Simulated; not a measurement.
# HfNiY2O5, r2SCAN: a self-consistent calculation at fixed positions

Program: an electronic-structure code (development build), plane waves with its own PAW datasets. The cell is a known structure type with other elements put in, then strained and with its atoms displaced. It was generated, and needn't be a real material.

## Input

Lengths are in Å, energies in eV and positions fractional. Keys for the starting density, mixing and convergence are left out.

```yaml
crystal:
  lattice:
    - [0.08598, 5.694353, -0.032665]
    - [3.472802, 0.055294, 0.073271]
    - [1.667608, 2.906872, -5.505889]
  atoms:
    - { symbol: Hf, position: [0.98955, 0.00427, 0.002296] }
    - { symbol: Ni, position: [0.513457, 0.49347, 0.999059] }
    - { symbol: "Y", position: [0.699929, 0.214887, 0.599721] }
    - { symbol: "Y", position: [0.291177, 0.794973, 0.402715] }
    - { symbol: O, position: [0.120123, 0.374222, 0.277952] }
    - { symbol: O, position: [0.610115, 0.348998, 0.278164] }
    - { symbol: O, position: [0.88121, 0.630078, 0.721108] }
    - { symbol: O, position: [0.406512, 0.654861, 0.706469] }
    - { symbol: O, position: [0.495151, 0.002729, 0.999532] }
kpoints:
  mp_grid: { grid: [4, 5, 3], shift: [0.5, 0.5, 0.5] }
magnetization:
  spin_polarized: false
scf:
  occupations: { method: fermi_dirac, width: 0.0251 }
  lower_state_search: "off"
hamiltonian:
  pseudopotentials: { kind: paw }
  xc: r2scan
basis:
  ecutwfc: 500
```

## Result

- Free energy: -32148.2325 eV per cell, -3572.0258 eV per atom (its zero depends on the PAW datasets)
- Energy extrapolated to zero smearing: -32148.2209 eV per cell
- Valence electrons: 96
- k-points at the start of the run: 30
- Spin: not polarised

Electrons near each atom are the smooth valence density's integral over a sphere (radii in Å: Hf 1.40, Ni 1.38, Y 1.40, O 0.95). The spheres may overlap, only waves up to 11 Å⁻¹ are summed, and the values aren't ionic charges.

| Atom | Electrons |
|---|---|
| Hf 1 | 23.53 |
| Ni 2 | 19.16 |
| Y 3 | 9.20 |
| Y 4 | 9.16 |
| O 5 | 5.72 |
| O 6 | 5.72 |
| O 7 | 5.74 |
| O 8 | 5.72 |
| O 9 | 5.97 |

Long-wave Fourier components of the smooth valence density, as its integral over the cell times exp(-iG·r), in electrons:

| h k l | d, Å | Re | Im |
|---|---|---|---|
| 0 0 1 | 5.522 | 26.1 | -0.23 |
| 1 0 1 | 5.085 | -5.30 | 2.06 |
| 1 0 0 | 5.034 | -4.98 | 2.93 |
| 0 1 0 | 3.350 | -0.35 | -1.10 |
| 0 1 1 | 3.271 | 0.96 | -1.83 |
| 1 0 2 | 3.109 | 8.37 | 1.81 |
| 1 0 -1 | 3.074 | 9.04 | 3.19 |
| 1 1 1 | 3.005 | 17.8 | -0.06 |
| 1 -1 0 | 2.922 | 15.1 | -0.90 |
| 2 0 1 | 2.846 | 26.8 | 1.14 |
| 0 0 2 | 2.761 | 21.0 | -1.15 |
| 1 1 0 | 2.672 | 32.1 | -0.39 |
| 1 -1 1 | 2.628 | 31.9 | -0.09 |
| 1 1 2 | 2.607 | 30.7 | -0.81 |

This state isn't known to be the ground state.
